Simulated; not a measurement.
# Br4Cd2, PBE0: a self-consistent calculation at fixed positions

Program: an electronic-structure code (development build), plane waves with its own PAW datasets. The cell is a crystal's, with a point defect. It was generated, and needn't be a real material.

## Input

Lengths are in Å, energies in eV and positions fractional. Keys for the starting density, mixing and convergence are left out.

```yaml
crystal:
  lattice:
    - [1.956825, 3.364268, -0.001007]
    - [-1.937277, 3.352982, 0.000482]
    - [-0.004695, -0.000955, 12.237879]
  atoms:
    - { symbol: Br, position: [0.336536, 0.285161, 0.996301] }
    - { symbol: Br, position: [0.668733, 0.665399, 0.495303] }
    - { symbol: Cd, position: [0.345054, 0.35515, 0.374483] }
    - { symbol: Br, position: [0.675111, 0.654395, 0.872708] }
    - { symbol: Cd, position: [0.02745, 0.989648, 0.257989] }
    - { symbol: Br, position: [0.980859, 0.003025, 0.75141] }
kpoints:
  mp_grid: { grid: [3, 3, 1], shift: [0, 0, 0] }
magnetization:
  spin_polarized: false
scf:
  occupations: { method: fermi_dirac }
hamiltonian:
  pseudopotentials: { kind: paw }
  xc: pbe0
basis:
  ecutwfc: 420
```

## Result

The hybrid ran on the mesh above. Its free energy and density were then corrected to a 5×5×2 mesh, by adding the change that a PBE run showed between the two meshes.

- Free energy: -27651.3168 eV per cell, -4608.5528 eV per atom (its zero depends on the PAW datasets)
- Valence electrons: 68
- k-points at the start of the run: 5
- Spin: not polarised

Electrons near each atom are the smooth valence density's integral over a sphere (radii in Å: Br 1.40, Cd 1.40). The spheres may overlap, only waves up to 11 Å⁻¹ are summed, and the values aren't ionic charges.

| Atom | Electrons |
|---|---|
| Br 1 | 6.03 |
| Br 2 | 6.15 |
| Cd 3 | 18.89 |
| Br 4 | 6.03 |
| Cd 5 | 18.76 |
| Br 6 | 6.02 |

Long-wave Fourier components of the smooth valence density, as its integral over the cell times exp(-iG·r), in electrons:

| h k l | d, Å | Re | Im |
|---|---|---|---|
| 0 0 1 | 12.238 | -9.97 | -21.8 |
| 0 0 2 | 6.119 | -12.5 | 25.9 |
| 0 0 3 | 4.079 | 10.7 | 3.06 |
| 1 0 0 | 3.377 | 4.44 | -10.9 |
| 0 1 0 | 3.360 | 4.58 | -8.20 |
| 1 1 0 | 3.359 | 7.47 | 8.99 |
| 1 0 -1 | 3.256 | 16.8 | 10.7 |
| 1 0 1 | 3.255 | -9.10 | -1.38 |
| 0 1 1 | 3.241 | -3.57 | -2.25 |
| 0 1 -1 | 3.240 | 13.7 | 9.52 |
| 1 1 -1 | 3.239 | -8.90 | 2.52 |
| 1 1 1 | 3.239 | 10.2 | -15.0 |
| 0 0 4 | 3.059 | 5.68 | -2.78 |
| 1 0 -2 | 2.958 | -27.2 | 9.48 |

This state isn't known to be the ground state.
